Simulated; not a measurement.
# Am2Br2O2, HSE06: a self-consistent calculation at fixed positions

Program: an electronic-structure code (development build), plane waves with its own PAW datasets. The cell matches entry 1530991 of the Crystallography Open Database, at 1.015 times its volume per atom.

## Input

Lengths are in Å, energies in eV and positions fractional. Keys for the starting density, mixing and convergence are left out.

```yaml
crystal:
  lattice:
    - [4.001974, 0.0, 0.0]
    - [0.0, 4.001974, 0.0]
    - [0.0, 0.0, 7.682342]
  atoms:
    - { symbol: Am, position: [0.0, 0.5, 0.1789] }
    - { symbol: Am, position: [0.5, 0.0, 0.8211] }
    - { symbol: Br, position: [0.0, 0.5, 0.6183] }
    - { symbol: Br, position: [0.5, 0.0, 0.3817] }
    - { symbol: O, position: [0.0, 0.0, 0.0] }
    - { symbol: O, position: [0.5, 0.5, 0.0] }
kpoints:
  mp_grid: { grid: [3, 3, 1], shift: [0, 0, 0] }
magnetization:
  spin_polarized: false
scf:
  occupations: { method: fermi_dirac, width: 0.0363 }
hamiltonian:
  pseudopotentials: { kind: paw }
  xc: hse06
basis:
  ecutwfc: 420
```

## Result

The hybrid ran on the mesh above. Its free energy and density were then corrected to a 5×5×3 mesh, by adding the change that a PBE run showed between the two meshes.

- Free energy: -37931.1286 eV per cell, -6321.8548 eV per atom (its zero depends on the PAW datasets)
- Valence electrons: 60
- Spin: not polarised

Electrons near each atom are the smooth valence density's integral over a sphere (radii in Å: Am 1.40, Br 1.40, O 0.95). The spheres may overlap, only waves up to 11 Å⁻¹ are summed, and the values aren't ionic charges.

| Atom | Electrons |
|---|---|
| Am 1 | 14.17 |
| Am 2 | 14.17 |
| Br 3 | 6.15 |
| Br 4 | 6.15 |
| O 5 | 5.69 |
| O 6 | 5.69 |

Long-wave Fourier components of the smooth valence density, as the integral over the cell of the density times exp(-iG·r), in electrons:

| h k l | d, Å | Re | Im |
|---|---|---|---|
| 0 0 1 | 7.682 | 15.5 | 0.00 |
| 0 0 2 | 3.841 | -2.40 | 0.00 |
| 0 1 1 | 3.549 | 0.00 | 13.1 |
| 0 1 -1 | 3.549 | 0.00 | -13.1 |
| 1 0 1 | 3.549 | 0.00 | -13.1 |
| 1 0 -1 | 3.549 | 0.00 | 13.1 |
| 1 1 0 | 2.830 | -12.4 | 0.00 |
| 1 -1 0 | 2.830 | -12.4 | 0.00 |
| 0 1 2 | 2.771 | 0.00 | 17.0 |
| 0 1 -2 | 2.771 | 0.00 | -17.0 |
| 1 0 2 | 2.771 | -0.02 | -17.1 |
| 1 0 -2 | 2.771 | 0.02 | 17.1 |
| 1 1 1 | 2.655 | 5.23 | 0.01 |
| 1 1 -1 | 2.655 | 5.23 | 0.01 |

This state isn't known to be the ground state.
